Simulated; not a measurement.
# Se8Pr3Ge2Tm, a composed functional: a self-consistent calculation at fixed positions

Program: an electronic-structure code (development build), plane waves with its own PAW datasets. The cell is a crystal's, with a point defect. It was generated, and needn't be a real material.

## Input

Lengths are in Å, energies in eV and positions fractional. Keys for the starting density, mixing and convergence are left out.

```yaml
crystal:
  lattice:
    - [-9.79605, 0.11057, -0.011541]
    - [0.060836, -5.091379, 3.436123]
    - [-0.052519, 5.27762, 3.701072]
  atoms:
    - { symbol: Se, position: [0.434321, 0.128753, 0.572893] }
    - { symbol: Se, position: [0.548985, 0.583563, 0.145428] }
    - { symbol: Se, position: [0.050991, 0.150384, 0.569492] }
    - { symbol: Se, position: [0.943053, 0.555574, 0.156727] }
    - { symbol: Pr, position: [0.761704, 0.360101, 0.748087] }
    - { symbol: Pr, position: [0.253445, 0.731665, 0.330694] }
    - { symbol: Se, position: [0.743699, 0.830463, 0.719563] }
    - { symbol: Se, position: [0.246852, 0.696058, 0.827985] }
    - { symbol: Ge, position: [0.770326, 0.763558, 0.306813] }
    - { symbol: Ge, position: [0.249569, 0.342271, 0.757913] }
    - { symbol: Se, position: [0.734755, 0.096708, 0.237458] }
    - { symbol: Se, position: [0.25356, 0.301068, 0.115889] }
    - { symbol: Tm, position: [0.993284, 0.002482, 0.983432] }
    - { symbol: Pr, position: [0.50058, 0.012465, 0.021326] }
kpoints:
  mp_grid: { grid: [2, 3, 3], shift: [0.0, 0.0, 0.5] }
magnetization:
  spin_polarized: false
scf:
  occupations: { method: methfessel_paxton, width: 0.1443 }
  lower_state_search: "off"
hamiltonian:
  pseudopotentials: { kind: paw }
  xc: { exchange: { rpbe: 0.24, b88: 0.76 }, correlation: pbe }
total_charge: 1
basis:
  ecutwfc: 420
```

## Result

- Free energy: -86270.7470 eV per cell, -6162.1962 eV per atom (its zero depends on the PAW datasets)
- Energy extrapolated to zero smearing: -86270.7332 eV per cell
- Valence electrons: 217
- k-points at the start of the run: 10
- Spin: not polarised

Electrons near each atom are the smooth valence density's integral over a sphere (radii in Å: Se 1.40, Pr 1.40, Ge 1.40, Tm 1.40). The spheres may overlap, only waves up to 11 Å⁻¹ are summed, and the values aren't ionic charges.

| Atom | Electrons |
|---|---|
| Se 1 | 15.08 |
| Se 2 | 15.02 |
| Se 3 | 15.07 |
| Se 4 | 15.23 |
| Pr 5 | 10.34 |
| Pr 6 | 10.50 |
| Se 7 | 15.09 |
| Se 8 | 15.39 |
| Ge 9 | 13.34 |
| Ge 10 | 13.55 |
| Se 11 | 15.26 |
| Se 12 | 15.28 |
| Tm 13 | 20.80 |
| Pr 14 | 10.42 |

Long-wave Fourier components of the smooth valence density, as its integral over the cell times exp(-iG·r), in electrons:

| h k l | d, Å | Re | Im |
|---|---|---|---|
| 1 0 0 | 9.794 | 10.6 | -0.17 |
| 0 0 1 | 6.020 | 28.3 | -5.28 |
| 0 1 0 | 5.736 | 18.8 | -2.49 |
| 0 1 -1 | 5.178 | -22.6 | -1.09 |
| 1 0 1 | 5.152 | 28.6 | -0.01 |
| 1 0 -1 | 5.105 | -12.1 | -7.29 |
| 1 -1 0 | 4.982 | 28.0 | 17.6 |
| 1 1 0 | 4.918 | -14.2 | 14.2 |
| 2 0 0 | 4.897 | -25.4 | 5.52 |
| 1 -1 1 | 4.621 | 6.94 | 9.34 |
| 1 1 -1 | 4.536 | 11.9 | 2.41 |
| 2 0 1 | 3.818 | 14.0 | -12.4 |
| 2 0 -1 | 3.780 | 11.3 | 10.7 |
| 2 -1 0 | 3.752 | 21.7 | 12.6 |

This state isn't known to be the ground state.
